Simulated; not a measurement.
# Sr2Ti2O4, PBE with spin-orbit coupling: a self-consistent calculation at fixed positions

Program: an electronic-structure code (development build), plane waves with its own PAW datasets. The cell is a known structure type with other elements put in, at an estimated volume. It was generated, and needn't be a real material.

## Input

Lengths are in Å, energies in eV and positions fractional. Keys for the starting density, mixing and convergence are left out.

```yaml
crystal:
  lattice:
    - [4.022958, 0.0, 3.502574]
    - [0.0, 4.022958, 0.0]
    - [4.022958, 0.0, -3.502574]
  atoms:
    - { symbol: Sr, position: [0.0, 0.5, 0.5] }
    - { symbol: Sr, position: [0.5, 0.5, 0.0] }
    - { symbol: Ti, position: [0.0, 0.0, 0.0], spin: 1, spin_axis: [0.7542, 0.0, -0.65664] }
    - { symbol: Ti, position: [0.5, 0.0, 0.5], spin: -1, spin_axis: [0.7542, 0.0, -0.65664] }
    - { symbol: O, position: [0.25, 0.0, 0.25] }
    - { symbol: O, position: [0.75, 0.0, 0.75] }
    - { symbol: O, position: [0.0, 0.5, 0.0] }
    - { symbol: O, position: [0.5, 0.5, 0.5] }
kpoints:
  mp_grid: { grid: [4, 5, 4], shift: [0.0, 0.5, 0.0] }
magnetization:
  noncollinear: true
  spin_orbit: true
scf:
  occupations: { method: cold, width: 0.047 }
hamiltonian:
  pseudopotentials: { kind: paw_fr }
  xc: pbe
basis:
  ecutwfc: 420
```

## Result

- Free energy: -14370.1526 eV per cell, -1796.2691 eV per atom (its zero depends on the PAW datasets)
- Energy extrapolated to zero smearing: -14370.1525 eV per cell
- Valence electrons: 68
- k-points at the start of the run: 30
- Spin: spinor wavefunctions, with every site's spin moment under 0.01 μB

Electrons near each atom are the smooth valence density's integral over a sphere (radii in Å: Sr 1.40, Ti 1.40, O 0.95). The spheres may overlap, only waves up to 11 Å⁻¹ are summed, and the values aren't ionic charges.

| Atom | Electrons |
|---|---|
| Sr 1 | 8.15 |
| Sr 2 | 8.15 |
| Ti 3 | 11.35 |
| Ti 4 | 11.35 |
| O 5 | 5.70 |
| O 6 | 5.70 |
| O 7 | 5.70 |
| O 8 | 5.70 |

Long-wave Fourier components of the smooth valence density, as its integral over the cell times exp(-iG·r), in electrons:

| h k l | d, Å | Re | Im |
|---|---|---|---|
| 0 1 0 | 4.023 | 5.25 | 0.00 |
| 1 0 1 | 4.023 | 5.25 | 0.00 |
| 1 0 -1 | 3.503 | 24.4 | 0.00 |
| 1 1 1 | 2.845 | 5.33 | 0.00 |
| 1 -1 1 | 2.845 | 5.33 | 0.00 |
| 0 0 2 | 2.642 | 20.7 | 0.00 |
| 1 1 -1 | 2.642 | 20.7 | 0.00 |
| 1 -1 -1 | 2.642 | 20.7 | 0.00 |
| 2 0 0 | 2.642 | 20.7 | 0.00 |
| 0 1 2 | 2.208 | -8.80 | 0.00 |
| 0 1 -2 | 2.208 | -8.80 | 0.00 |
| 2 1 0 | 2.208 | -8.80 | 0.00 |
| 2 -1 0 | 2.208 | -8.80 | 0.00 |
| 0 2 0 | 2.011 | 26.7 | 0.00 |

This state isn't known to be the ground state.
